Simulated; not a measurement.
# Ga4Ni2Pr2, PBE: a self-consistent calculation at fixed positions

Program: an electronic-structure code (development build), plane waves with its own PAW datasets. The cell is a known structure type with other elements put in, then strained and with its atoms displaced. It was generated, and needn't be a real material.

## Input

Lengths are in Å, energies in eV and positions fractional. Keys for the starting density, mixing and convergence are left out.

```yaml
crystal:
  lattice:
    - [4.240979, -0.018985, 0.011859]
    - [2.143583, -5.194787, 0.046967]
    - [-0.019005, 0.054063, -6.895256]
  atoms:
    - { symbol: Ga, position: [0.352626, 0.287483, 0.951903] }
    - { symbol: Ga, position: [0.644588, 0.713999, 0.44806] }
    - { symbol: Ga, position: [0.639409, 0.716775, 0.060281] }
    - { symbol: Ga, position: [0.339836, 0.289111, 0.552954] }
    - { symbol: Ni, position: [0.799416, 0.422491, 0.75195] }
    - { symbol: Ni, position: [0.196928, 0.59731, 0.249801] }
    - { symbol: Pr, position: [0.090423, 0.856922, 0.748558] }
    - { symbol: Pr, position: [0.928789, 0.153917, 0.239236] }
kpoints:
  mp_grid: { grid: [5, 4, 3], shift: [0.5, 0.5, 0.5] }
magnetization:
  spin_polarized: false
scf:
  occupations: { method: fermi_dirac }
  lower_state_search: "off"
hamiltonian:
  pseudopotentials: { kind: paw }
  xc: pbe
basis:
  ecutwfc: 420
```

## Result

- Free energy: -40684.1847 eV per cell, -5085.5231 eV per atom (its zero depends on the PAW datasets)
- Energy extrapolated to zero smearing: -40683.7249 eV per cell
- Valence electrons: 114
- k-points at the start of the run: 30
- Spin: not polarised

Electrons near each atom are the smooth valence density's integral over a sphere (radii in Å: Ga 1.40, Ni 1.38, Pr 1.40). The spheres may overlap, only waves up to 11 Å⁻¹ are summed, and the values aren't ionic charges.

| Atom | Electrons |
|---|---|
| Ga 1 | 12.08 |
| Ga 2 | 12.10 |
| Ga 3 | 12.11 |
| Ga 4 | 12.04 |
| Ni 5 | 17.67 |
| Ni 6 | 17.70 |
| Pr 7 | 10.45 |
| Pr 8 | 10.47 |

Long-wave Fourier components of the smooth valence density, as its integral over the cell times exp(-iG·r), in electrons:

| h k l | d, Å | Re | Im |
|---|---|---|---|
| 0 0 1 | 6.894 | 0.76 | -0.77 |
| 0 1 0 | 5.185 | -26.7 | 1.46 |
| 0 1 -1 | 4.175 | -16.3 | -0.32 |
| 0 1 1 | 4.113 | 17.0 | -1.42 |
| 1 1 0 | 3.938 | -5.90 | -2.38 |
| 1 0 0 | 3.913 | -1.78 | -1.62 |
| 0 0 2 | 3.447 | -11.8 | -1.99 |
| 1 1 -1 | 3.436 | -12.0 | 0.89 |
| 1 0 1 | 3.405 | -11.2 | 0.48 |
| 1 1 1 | 3.403 | 14.0 | -0.59 |
| 1 0 -1 | 3.402 | 10.5 | 0.32 |
| 0 1 -2 | 2.892 | 10.3 | -1.43 |
| 0 1 2 | 2.850 | 10.2 | -2.44 |
| 1 2 0 | 2.691 | 14.4 | 2.20 |

This state isn't known to be the ground state.
